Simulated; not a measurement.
# TiTl, PBE: a self-consistent calculation at fixed positions

Program: an electronic-structure code (development build), plane waves with its own PAW datasets. The cell is a known structure type with other elements put in, then strained and with its atoms displaced. It was generated, and needn't be a real material.

## Input

Lengths are in Å, energies in eV and positions fractional. Keys for the starting density, mixing and convergence are left out.

```yaml
crystal:
  lattice:
    - [3.607102, -0.008978, 0.001748]
    - [-0.008978, 3.547127, 0.016368]
    - [0.001748, 0.016368, 3.624324]
  atoms:
    - { symbol: Ti, position: [0.049379, 0.007678, 0.00765] }
    - { symbol: Tl, position: [0.53318, 0.501732, 0.514049] }
kpoints:
  mp_grid: { grid: [5, 5, 5], shift: [0.5, 0.5, 0.0] }
magnetization:
  spin_polarized: false
scf:
  occupations: { method: gaussian, width: 0.0152 }
  lower_state_search: "off"
hamiltonian:
  pseudopotentials: { kind: paw }
  xc: pbe
basis:
  ecutwfc: 420
```

## Result

- Free energy: -13943.1330 eV per cell, -6971.5665 eV per atom (its zero depends on the PAW datasets)
- Energy extrapolated to zero smearing: -13943.1323 eV per cell
- Valence electrons: 25
- k-points at the start of the run: 63
- Spin: not polarised

Electrons near each atom are the smooth valence density's integral over a sphere (radii in Å: Ti 1.40, Tl 1.40). The spheres may overlap, only waves up to 11 Å⁻¹ are summed, and the values aren't ionic charges.

| Atom | Electrons |
|---|---|
| Ti 1 | 10.55 |
| Tl 2 | 11.35 |

Long-wave Fourier components of the smooth valence density, as its integral over the cell times exp(-iG·r), in electrons:

| h k l | d, Å | Re | Im |
|---|---|---|---|
| 0 0 1 | 3.624 | 0.06 | 0.33 |
| 1 0 0 | 3.607 | -0.20 | -0.82 |
| 0 1 0 | 3.547 | 0.03 | -0.31 |
| 1 0 1 | 2.558 | 11.3 | -3.86 |
| 1 0 -1 | 2.555 | 11.7 | -2.31 |
| 0 1 1 | 2.547 | 11.8 | -1.16 |
| 1 -1 0 | 2.535 | 11.5 | -2.71 |
| 0 1 -1 | 2.523 | 11.7 | 0.43 |
| 1 1 0 | 2.523 | 11.2 | -3.38 |
| 1 -1 -1 | 2.083 | 0.93 | -0.64 |
| 1 1 1 | 2.078 | 0.81 | -0.78 |
| 1 -1 1 | 2.072 | 0.96 | -0.41 |
| 1 1 -1 | 2.064 | 0.85 | -1.02 |
| 0 0 2 | 1.812 | 7.37 | -0.96 |

This state isn't known to be the ground state.
